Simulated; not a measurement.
# La2Al6Mn2, PBE: a self-consistent calculation at fixed positions

Program: an electronic-structure code (development build), plane waves with its own PAW datasets. The cell is a known structure type with other elements put in, at an estimated volume. It was generated, and needn't be a real material.

## Input

Lengths are in Å, energies in eV and positions fractional. Keys for the starting density, mixing and convergence are left out.

```yaml
crystal:
  lattice:
    - [3.017917, 1.742393, 4.860893]
    - [-3.017917, 1.742393, 4.860893]
    - [0.0, -3.484786, 4.860893]
  atoms:
    - { symbol: La, position: [0.25, 0.25, 0.25] }
    - { symbol: La, position: [0.75, 0.75, 0.75] }
    - { symbol: Al, position: [0.7052, 0.7948, 0.25] }
    - { symbol: Al, position: [0.25, 0.7052, 0.7948] }
    - { symbol: Al, position: [0.7948, 0.25, 0.7052] }
    - { symbol: Al, position: [0.2948, 0.2052, 0.75] }
    - { symbol: Al, position: [0.75, 0.2948, 0.2052] }
    - { symbol: Al, position: [0.2052, 0.75, 0.2948] }
    - { symbol: Mn, position: [0.0, 0.0, 0.0] }
    - { symbol: Mn, position: [0.5, 0.5, 0.5] }
kpoints:
  mp_grid: { grid: [4, 4, 4], shift: [0.5, 0.5, 0.5] }
magnetization:
  spin_polarized: false
scf:
  occupations: { method: fermi_dirac, width: 0.0111 }
  lower_state_search: "off"
hamiltonian:
  pseudopotentials: { kind: paw }
  xc: pbe
basis:
  ecutwfc: 420
```

## Result

- Free energy: -23520.8928 eV per cell, -2352.0893 eV per atom (its zero depends on the PAW datasets)
- Energy extrapolated to zero smearing: -23520.8925 eV per cell
- Valence electrons: 70
- k-points at the start of the run: 10
- Spin: not polarised

Electrons near each atom are the smooth valence density's integral over a sphere (radii in Å: La 1.40, Al 1.40, Mn 1.40). The spheres may overlap, only waves up to 11 Å⁻¹ are summed, and the values aren't ionic charges.

| Atom | Electrons |
|---|---|
| La 1 | 8.55 |
| La 2 | 8.55 |
| Al 3 | 2.87 |
| Al 4 | 2.87 |
| Al 5 | 2.87 |
| Al 6 | 2.87 |
| Al 7 | 2.87 |
| Al 8 | 2.87 |
| Mn 9 | 15.82 |
| Mn 10 | 15.82 |

Long-wave Fourier components of the smooth valence density, as its integral over the cell times exp(-iG·r), in electrons:

| h k l | d, Å | Re | Im |
|---|---|---|---|
| 0 1 1 | 4.248 | 14.8 | 0.00 |
| 1 0 1 | 4.248 | 14.8 | 0.00 |
| 1 1 0 | 4.248 | 14.8 | 0.00 |
| 1 -1 0 | 3.018 | 28.1 | 0.00 |
| 0 1 -1 | 3.018 | 28.1 | 0.00 |
| 1 0 -1 | 3.018 | 28.1 | 0.00 |
| 1 1 2 | 2.990 | 28.1 | 0.00 |
| 1 2 1 | 2.990 | 28.1 | 0.00 |
| 2 1 1 | 2.990 | 28.1 | 0.00 |
| 0 2 1 | 2.564 | 0.41 | 0.00 |
| 2 0 1 | 2.564 | -0.41 | 0.00 |
| 0 1 2 | 2.564 | -0.41 | 0.00 |
| 1 0 2 | 2.564 | 0.41 | 0.00 |
| 1 2 0 | 2.564 | -0.41 | 0.00 |

This state isn't known to be the ground state.
